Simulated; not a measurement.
# Zn25Fe2Ni, r2SCAN: a self-consistent calculation at fixed positions

Program: an electronic-structure code (development build), plane waves with its own PAW datasets. The cell is a crystal's, with a point defect. It was generated, and needn't be a real material.

## Input

Lengths are in Å, energies in eV and positions fractional. Keys for the starting density, mixing and convergence are left out.

```yaml
crystal:
  lattice:
    - [3.716294, 3.872295, 4.082242]
    - [3.54218, -3.682053, 4.059843]
    - [5.906757, 0.116691, -7.945237]
  atoms:
    - { symbol: Zn, position: [0.012765, 0.974869, 0.013913] }
    - { symbol: Zn, position: [0.986331, 0.010156, 0.492111] }
    - { symbol: Fe, position: [0.010914, 0.002598, 0.247891], spin: 4.0 }
    - { symbol: Fe, position: [0.984562, 0.00972, 0.747817], spin: -4.0 }
    - { symbol: Zn, position: [0.623524, 0.610137, 0.476333] }
    - { symbol: Zn, position: [0.584316, 0.640495, 0.967304] }
    - { symbol: Zn, position: [0.383554, 0.368479, 0.017831] }
    - { symbol: Zn, position: [0.379896, 0.394364, 0.543376] }
    - { symbol: Zn, position: [0.21575, 0.203204, 0.198035] }
    - { symbol: Zn, position: [0.246584, 0.225591, 0.671881] }
    - { symbol: Zn, position: [0.784681, 0.764055, 0.320048] }
    - { symbol: Zn, position: [0.749482, 0.791908, 0.804463] }
    - { symbol: Zn, position: [0.377147, 0.778222, 0.164513] }
    - { symbol: Zn, position: [0.375597, 0.777148, 0.65248] }
    - { symbol: Zn, position: [0.231388, 0.615189, 0.336585] }
    - { symbol: Zn, position: [0.21528, 0.618165, 0.830668] }
    - { symbol: Zn, position: [0.651825, 0.2029, 0.348228] }
    - { symbol: Zn, position: [0.652339, 0.205148, 0.849253] }
    - { symbol: Zn, position: [0.779331, 0.377879, 0.15427] }
    - { symbol: Zn, position: [0.780071, 0.36399, 0.654] }
    - { symbol: Zn, position: [0.351422, 0.983133, 0.40053] }
    - { symbol: Zn, position: [0.338998, 0.991749, 0.912268] }
    - { symbol: Zn, position: [0.003709, 0.64038, 0.084856] }
    - { symbol: Ni, position: [0.007655, 0.620589, 0.591496], spin: 2.0 }
    - { symbol: Zn, position: [0.652915, 0.003236, 0.086698] }
    - { symbol: Zn, position: [0.645022, 0.029575, 0.584932] }
    - { symbol: Zn, position: [0.994225, 0.353998, 0.403601] }
    - { symbol: Zn, position: [0.98391, 0.372005, 0.920401] }
kpoints:
  mp_grid: { grid: [3, 3, 2], shift: [0.0, 0.5, 0.5] }
magnetization:
  spin_polarized: true
scf:
  occupations: { method: methfessel_paxton, width: 0.291 }
hamiltonian:
  pseudopotentials: { kind: paw }
  xc: r2scan
basis:
  ecutwfc: 500
```

## Result

- Free energy: -97957.2319 eV per cell, -3498.4726 eV per atom (its zero depends on the PAW datasets)
- Energy extrapolated to zero smearing: -97957.2364 eV per cell
- Valence electrons: 350
- k-points at the start of the run: 9
- Spin: collinear

Electrons near each atom are the smooth valence density's integral over a sphere (radii in Å: Zn 1.40, Fe 1.40, Ni 1.38). The spheres may overlap, only waves up to 11 Å⁻¹ are summed, and the values aren't ionic charges. The spin moments are the program's own, from other spheres that don't overlap.

| Atom | Electrons | Spin moment, μB |
|---|---|---|
| Zn 1 | 11.63 | 0.00 |
| Zn 2 | 11.58 | 0.00 |
| Fe 3 | 16.03 | 1.85 |
| Fe 4 | 15.70 | -2.46 |
| Zn 5 | 11.51 | 0.00 |
| Zn 6 | 11.51 | 0.00 |
| Zn 7 | 11.43 | 0.00 |
| Zn 8 | 11.60 | 0.00 |
| Zn 9 | 11.47 | -0.01 |
| Zn 10 | 11.29 | 0.01 |
| Zn 11 | 11.26 | -0.01 |
| Zn 12 | 11.28 | 0.01 |
| Zn 13 | 11.44 | -0.01 |
| Zn 14 | 11.33 | 0.01 |
| Zn 15 | 11.25 | -0.02 |
| Zn 16 | 11.31 | 0.01 |
| Zn 17 | 11.38 | -0.02 |
| Zn 18 | 11.46 | 0.02 |
| Zn 19 | 11.25 | -0.01 |
| Zn 20 | 11.38 | 0.01 |
| Zn 21 | 11.48 | -0.01 |
| Zn 22 | 11.46 | 0.01 |
| Zn 23 | 11.58 | -0.01 |
| Ni 24 | 17.61 | -0.20 |
| Zn 25 | 11.41 | -0.02 |
| Zn 26 | 11.47 | 0.01 |
| Zn 27 | 11.58 | -0.01 |
| Zn 28 | 11.47 | 0.01 |

Long-wave Fourier components of the smooth valence density, as its integral over the cell times exp(-iG·r), in electrons:

| h k l | d, Å | Re | Im |
|---|---|---|---|
| 0 0 1 | 9.693 | -7.36 | 2.05 |
| 1 0 0 | 6.285 | 26.5 | 1.32 |
| 0 1 0 | 6.049 | 17.0 | 3.02 |
| 1 0 -1 | 5.514 | -2.30 | 1.37 |
| 0 1 -1 | 5.487 | 7.14 | 7.48 |
| 1 1 0 | 5.338 | 11.2 | 2.29 |
| 1 1 -1 | 5.137 | 13.6 | -0.69 |
| 1 0 1 | 5.061 | -7.26 | -4.40 |
| 0 0 2 | 4.846 | 7.88 | -7.61 |
| 0 1 1 | 4.837 | 5.64 | -5.16 |
| 1 1 1 | 4.320 | -7.41 | -7.00 |
| 0 1 -2 | 4.070 | -27.2 | -6.28 |
| 1 0 -2 | 4.024 | -18.4 | 7.72 |
| 1 1 -2 | 4.016 | -25.3 | 1.04 |

This state isn't known to be the ground state.
